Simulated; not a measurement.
# BSeCH4F, BLYP: a self-consistent calculation at fixed positions

Program: an electronic-structure code (development build), plane waves with its own PAW datasets. The system is an isolated atom, molecule or cluster in a periodic box.

## Input

Lengths are in Å, energies in eV and positions fractional. Keys for the starting density, mixing and convergence are left out.

```yaml
crystal:
  lattice:
    - [9.978248, 0.0, 0.0]
    - [0.0, 11.332474, 0.0]
    - [0.0, 0.0, 11.92389]
  atoms:
    - { symbol: B, position: [0.520799722, 0.580692774, 0.571942198] }
    - { symbol: Se, position: [0.419876887, 0.439474155, 0.544356298] }
    - { symbol: C, position: [0.46980196, 0.425092249, 0.385002736] }
    - { symbol: H, position: [0.555852329, 0.641409102, 0.494224777] }
    - { symbol: H, position: [0.539683995, 0.609870363, 0.659194933] }
    - { symbol: H, position: [0.407258088, 0.358590898, 0.340805067] }
    - { symbol: H, position: [0.466380255, 0.500391465, 0.344114957] }
    - { symbol: F, position: [0.592741912, 0.371643111, 0.380254072] }
kpoints:
  mp_grid: { grid: [1, 1, 1], shift: [0.0, 0.0, 0.0] }
magnetization:
  spin_polarized: false
scf:
  occupations: { method: fermi_dirac }
  lower_state_search: "off"
hamiltonian:
  pseudopotentials: { kind: paw }
  xc: blyp
basis:
  ecutwfc: 420
```

## Result

- Free energy: -6761.8955 eV per cell, -845.2369 eV per atom (its zero depends on the PAW datasets)
- Energy extrapolated to zero smearing: -6761.8955 eV per cell
- Valence electrons: 34
- k-points at the start of the run: 1
- Spin: not polarised

Electrons near each atom are the smooth valence density's integral over a sphere (radii in Å: B 1.15, Se 1.40, C 1.06, H 0.66, F 0.96). The spheres may overlap, only waves up to 11 Å⁻¹ are summed, and the values aren't ionic charges.

| Atom | Electrons |
|---|---|
| B 1 | 3.24 |
| Se 2 | 15.26 |
| C 3 | 4.78 |
| H 4 | 0.78 |
| H 5 | 0.87 |
| H 6 | 0.87 |
| H 7 | 1.03 |
| F 8 | 6.82 |

Long-wave Fourier components of the smooth valence density, as its integral over the cell times exp(-iG·r), in electrons:

| h k l | d, Å | Re | Im |
|---|---|---|---|
| 0 0 1 | 11.924 | -28.0 | -2.51 |
| 0 1 0 | 11.332 | -27.9 | -10.5 |
| 1 0 0 | 9.978 | -29.1 | -4.00 |
| 0 1 1 | 8.214 | 18.7 | 9.50 |
| 0 1 -1 | 8.214 | 27.8 | 7.22 |
| 1 0 1 | 7.652 | 27.2 | 6.36 |
| 1 0 -1 | 7.652 | 20.8 | 2.22 |
| 1 1 0 | 7.489 | 22.8 | 13.1 |
| 1 -1 0 | 7.489 | 25.2 | -4.08 |
| 1 1 1 | 6.342 | -17.1 | -14.6 |
| 1 1 -1 | 6.342 | -19.9 | -8.20 |
| 1 -1 1 | 6.342 | -27.8 | 3.56 |
| 1 -1 -1 | 6.342 | -15.0 | 1.05 |
| 0 0 2 | 5.962 | 14.4 | 1.31 |

This state isn't known to be the ground state.
